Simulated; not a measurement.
# Mn2In2, PBE with spin-orbit coupling: a self-consistent calculation at fixed positions

Program: an electronic-structure code (development build), plane waves with its own PAW datasets. The cell is a known structure type with other elements put in, at an estimated volume. It was generated, and needn't be a real material.

## Input

Lengths are in Å, energies in eV and positions fractional. Keys for the starting density, mixing and convergence are left out.

```yaml
crystal:
  lattice:
    - [1.98239639, 3.43360781, 0.0]
    - [-1.98239639, 3.43360781, 0.0]
    - [0.0, 0.0, 6.48557156]
  atoms:
    - { symbol: Mn, position: [0.66667, 0.66666, 0.0], spin: 4.5, spin_axis: [-0.06802, 0.59741, 0.79905] }
    - { symbol: Mn, position: [0.33334, 0.33333, 0.5], spin: 4.5, spin_axis: [-0.06802, 0.59741, 0.79905] }
    - { symbol: In, position: [0.66667, 0.66666, 0.375] }
    - { symbol: In, position: [0.33334, 0.33333, 0.875] }
kpoints:
  mp_grid: { grid: [5, 5, 3], shift: [0.0, 0.0, 0.5] }
magnetization:
  noncollinear: true
  spin_orbit: true
scf:
  occupations: { method: fermi_dirac, width: 0.0797 }
hamiltonian:
  pseudopotentials: { kind: paw_fr }
  xc: pbe
basis:
  ecutwfc: 420
```

## Result

- Free energy: -18991.6299 eV per cell, -4747.9075 eV per atom (its zero depends on the PAW datasets)
- Energy extrapolated to zero smearing: -18991.5840 eV per cell
- Valence electrons: 56
- k-points at the start of the run: 75
- Spin: spinor wavefunctions
- Total spin moment of the cell: about (-0.8, 6.6, 0.1) μB

Electrons near each atom are the smooth valence density's integral over a sphere (radii in Å: Mn 1.40, In 1.40). The spheres may overlap, only waves up to 11 Å⁻¹ are summed, and the values aren't ionic charges. The spin moments are the program's own, under a smooth weight round each atom that overlaps its neighbours', so an atom can show some of a neighbour's spin and they needn't add up to the total.

| Atom | Electrons | Spin moment (x, y, z), μB |
|---|---|---|
| Mn 1 | 14.51 | -0.35, 3.07, 0.06 |
| Mn 2 | 14.51 | -0.35, 3.07, 0.06 |
| In 3 | 11.86 | -0.01, 0.06, 0.00 |
| In 4 | 11.86 | -0.01, 0.06, 0.00 |

Long-wave Fourier components of the smooth valence density, as its integral over the cell times exp(-iG·r), in electrons:

| h k l | d, Å | Re | Im |
|---|---|---|---|
| 0 1 0 | 3.434 | -19.5 | 0.00 |
| 1 0 0 | 3.434 | -19.5 | 0.00 |
| 1 1 0 | 3.434 | -19.5 | 0.00 |
| 0 0 2 | 3.243 | 21.6 | 16.1 |
| 0 1 1 | 3.035 | 9.31 | 8.77 |
| 0 1 -1 | 3.035 | -9.31 | 8.77 |
| 1 0 1 | 3.035 | 9.31 | 8.77 |
| 1 0 -1 | 3.035 | -9.31 | 8.77 |
| 1 1 1 | 3.035 | -9.31 | -8.77 |
| 1 1 -1 | 3.035 | 9.31 | -8.77 |
| 0 1 2 | 2.358 | -8.78 | -5.86 |
| 0 1 -2 | 2.358 | -8.78 | 5.86 |
| 1 0 2 | 2.358 | -8.78 | -5.86 |
| 1 0 -2 | 2.358 | -8.78 | 5.86 |

This state isn't known to be the ground state.
